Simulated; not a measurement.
# P2Cl2Ba4, BLYP: a self-consistent calculation at fixed positions

Program: an electronic-structure code (development build), plane waves with its own PAW datasets. The cell is strained, with displaced atoms. It was generated, and needn't be a real material.

## Input

Lengths are in Å, energies in eV and positions fractional. Keys for the starting density, mixing and convergence are left out.

```yaml
crystal:
  lattice:
    - [6.792981, 3.811221, 0.032092]
    - [-2.312749, 3.895092, -0.139284]
    - [2.404395, 1.088373, 7.875335]
  atoms:
    - { symbol: P, position: [0.964294, 0.522423, 0.554541] }
    - { symbol: P, position: [0.490269, 0.972383, 0.475397] }
    - { symbol: Cl, position: [0.011402, 0.012895, 0.015153] }
    - { symbol: Cl, position: [0.468171, 0.553164, 0.061633] }
    - { symbol: Ba, position: [0.237468, 0.512183, 0.767946] }
    - { symbol: Ba, position: [0.749809, 0.007734, 0.750072] }
    - { symbol: Ba, position: [0.266926, 0.953825, 0.289975] }
    - { symbol: Ba, position: [0.78689, 0.509324, 0.264529] }
kpoints:
  mp_grid: { grid: [3, 4, 3], shift: [0.5, 0.5, 0.5] }
magnetization:
  spin_polarized: false
scf:
  occupations: { method: fermi_dirac, width: 0.0201 }
  lower_state_search: "off"
hamiltonian:
  pseudopotentials: { kind: paw }
  xc: blyp
basis:
  ecutwfc: 420
```

## Result

- Free energy: -27574.3502 eV per cell, -3446.7938 eV per atom (its zero depends on the PAW datasets)
- Energy extrapolated to zero smearing: -27574.3502 eV per cell
- Valence electrons: 64
- k-points at the start of the run: 18
- Spin: not polarised

Electrons near each atom are the smooth valence density's integral over a sphere (radii in Å: P 1.39, Cl 1.28, Ba 1.40). The spheres may overlap, only waves up to 11 Å⁻¹ are summed, and the values aren't ionic charges.

| Atom | Electrons |
|---|---|
| P 1 | 4.49 |
| P 2 | 4.48 |
| Cl 3 | 6.26 |
| Cl 4 | 6.28 |
| Ba 5 | 7.35 |
| Ba 6 | 7.41 |
| Ba 7 | 7.50 |
| Ba 8 | 7.37 |

Long-wave Fourier components of the smooth valence density, as its integral over the cell times exp(-iG·r), in electrons:

| h k l | d, Å | Re | Im |
|---|---|---|---|
| 0 0 1 | 7.854 | 1.25 | -1.96 |
| 1 0 0 | 7.378 | 1.58 | -1.11 |
| 1 0 1 | 6.516 | -0.07 | 1.62 |
| 1 0 -1 | 4.682 | 1.67 | -4.63 |
| 0 1 0 | 4.523 | 0.09 | 4.64 |
| 1 0 2 | 4.044 | 2.13 | -1.75 |
| 0 1 -1 | 4.024 | -3.05 | -0.28 |
| 0 0 2 | 3.927 | -6.28 | -0.74 |
| 1 -1 0 | 3.863 | -0.76 | 2.04 |
| 1 1 0 | 3.849 | 3.24 | -2.08 |
| 2 0 1 | 3.845 | 8.56 | -3.43 |
| 0 1 1 | 3.822 | 1.16 | -0.07 |
| 1 -1 1 | 3.812 | -3.47 | 4.30 |
| 2 0 0 | 3.689 | -4.41 | 5.00 |

This state isn't known to be the ground state.
